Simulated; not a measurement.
# SeS8, r2SCAN: a self-consistent calculation at fixed positions

Program: an electronic-structure code (development build), plane waves with its own PAW datasets. The cell is a crystal's, with a point defect. It was generated, and needn't be a real material.

## Input

Lengths are in Å, energies in eV and positions fractional. Keys for the starting density, mixing and convergence are left out.

```yaml
crystal:
  lattice:
    - [3.34288, 6.38932, -0.150162]
    - [-3.68997, 6.589713, -0.290197]
    - [0.08498, -0.154286, 4.418767]
  atoms:
    - { symbol: Se, position: [0.776272, 0.533055, 0.613112] }
    - { symbol: S, position: [0.697073, 0.768594, 0.285949] }
    - { symbol: S, position: [0.54333, 0.684076, 0.955015] }
    - { symbol: S, position: [0.309968, 0.466439, 0.390712] }
    - { symbol: S, position: [0.472273, 0.229941, 0.731056] }
    - { symbol: S, position: [0.233082, 0.308145, 0.061441] }
    - { symbol: S, position: [0.866608, 0.134455, 0.163855] }
    - { symbol: S, position: [0.999995, 0.874557, 0.838211] }
    - { symbol: S, position: [0.12566, 0.998085, 0.505708] }
kpoints:
  mp_grid: { grid: [3, 3, 4], shift: [0.5, 0.0, 0.0] }
magnetization:
  spin_polarized: false
scf:
  occupations: { method: fermi_dirac }
  lower_state_search: "off"
hamiltonian:
  pseudopotentials: { kind: paw }
  xc: r2scan
basis:
  ecutwfc: 500
```

## Result

- Free energy: -12723.3332 eV per cell, -1413.7037 eV per atom (its zero depends on the PAW datasets)
- Energy extrapolated to zero smearing: -12723.3331 eV per cell
- Valence electrons: 64
- k-points at the start of the run: 19
- Spin: not polarised

Electrons near each atom are the smooth valence density's integral over a sphere (radii in Å: Se 1.40, S 1.32). The spheres may overlap, only waves up to 11 Å⁻¹ are summed, and the values aren't ionic charges.

| Atom | Electrons |
|---|---|
| Se 1 | 15.32 |
| S 2 | 5.46 |
| S 3 | 5.59 |
| S 4 | 5.39 |
| S 5 | 5.34 |
| S 6 | 5.45 |
| S 7 | 5.33 |
| S 8 | 5.28 |
| S 9 | 5.22 |

Long-wave Fourier components of the smooth valence density, as its integral over the cell times exp(-iG·r), in electrons:

| h k l | d, Å | Re | Im |
|---|---|---|---|
| 1 1 0 | 6.471 | -2.89 | -8.56 |
| 0 1 0 | 6.314 | -9.80 | 1.76 |
| 1 0 0 | 6.038 | 1.51 | 9.99 |
| 0 0 1 | 4.409 | -6.66 | 5.75 |
| 1 2 0 | 3.766 | 19.9 | 7.80 |
| 1 1 -1 | 3.763 | -3.03 | 7.45 |
| 0 1 -1 | 3.731 | 9.61 | 3.58 |
| 2 1 0 | 3.591 | 21.5 | -5.54 |
| 1 0 -1 | 3.561 | 3.31 | -5.86 |
| 1 0 1 | 3.561 | -7.36 | -5.84 |
| 1 1 1 | 3.535 | 6.76 | 6.22 |
| 1 -1 0 | 3.511 | 14.0 | -8.54 |
| 0 1 1 | 3.509 | 6.07 | -6.96 |
| 2 2 0 | 3.235 | -8.05 | 5.89 |

This state isn't known to be the ground state.
